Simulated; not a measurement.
# Sn6Sr2, PBE: a self-consistent calculation at fixed positions

Program: an electronic-structure code (development build), plane waves with its own PAW datasets. The cell is a known structure type with other elements put in, at an estimated volume. It was generated, and needn't be a real material.

## Input

Lengths are in Å, energies in eV and positions fractional. Keys for the starting density, mixing and convergence are left out.

```yaml
crystal:
  lattice:
    - [4.958906, 3.928743, 0.0]
    - [4.958906, -3.928743, 0.0]
    - [2.441265, 0.0, -5.627946]
  atoms:
    - { symbol: Sn, position: [0.0105, 0.0105, 0.6906] }
    - { symbol: Sn, position: [0.9895, 0.9895, 0.3094] }
    - { symbol: Sr, position: [0.3382, 0.3382, 0.8523] }
    - { symbol: Sr, position: [0.6618, 0.6618, 0.1477] }
    - { symbol: Sn, position: [0.3964, 0.8844, 0.6795] }
    - { symbol: Sn, position: [0.1156, 0.6036, 0.3205] }
    - { symbol: Sn, position: [0.6036, 0.1156, 0.3205] }
    - { symbol: Sn, position: [0.8844, 0.3964, 0.6795] }
kpoints:
  mp_grid: { grid: [3, 3, 3], shift: [0.5, 0.5, 0.0] }
magnetization:
  spin_polarized: false
scf:
  occupations: { method: gaussian, width: 0.0442 }
  lower_state_search: "off"
hamiltonian:
  pseudopotentials: { kind: paw }
  xc: pbe
basis:
  ecutwfc: 420
```

## Result

- Free energy: -43227.2542 eV per cell, -5403.4068 eV per atom (its zero depends on the PAW datasets)
- Energy extrapolated to zero smearing: -43227.2507 eV per cell
- Valence electrons: 104
- k-points at the start of the run: 10
- Spin: not polarised

Electrons near each atom are the smooth valence density's integral over a sphere (radii in Å: Sn 1.40, Sr 1.40). The spheres may overlap, only waves up to 11 Å⁻¹ are summed, and the values aren't ionic charges.

| Atom | Electrons |
|---|---|
| Sn 1 | 12.88 |
| Sn 2 | 12.88 |
| Sr 3 | 8.07 |
| Sr 4 | 8.07 |
| Sn 5 | 12.69 |
| Sn 6 | 12.69 |
| Sn 7 | 12.69 |
| Sn 8 | 12.69 |

Long-wave Fourier components of the smooth valence density, as the integral over the cell of the density times exp(-iG·r), in electrons:

| h k l | d, Å | Re | Im |
|---|---|---|---|
| 0 1 0 | 5.947 | 14.4 | 0.00 |
| 1 0 0 | 5.947 | 14.4 | 0.00 |
| 0 0 1 | 5.628 | -19.5 | 0.00 |
| 0 1 1 | 4.751 | -2.35 | 0.00 |
| 1 0 1 | 4.751 | -2.35 | 0.00 |
| 1 1 0 | 4.549 | 7.06 | 0.00 |
| 1 1 1 | 4.527 | 23.5 | 0.00 |
| 1 -1 0 | 3.929 | -7.75 | 0.00 |
| 1 0 -1 | 3.642 | -17.9 | 0.00 |
| 0 1 -1 | 3.642 | -17.9 | 0.00 |
| 1 -1 1 | 3.221 | 14.5 | 0.00 |
| 1 -1 -1 | 3.221 | 14.5 | 0.00 |
| 1 2 1 | 3.017 | 2.20 | 0.00 |
| 2 1 1 | 3.017 | 2.20 | 0.00 |

This state isn't known to be the ground state.
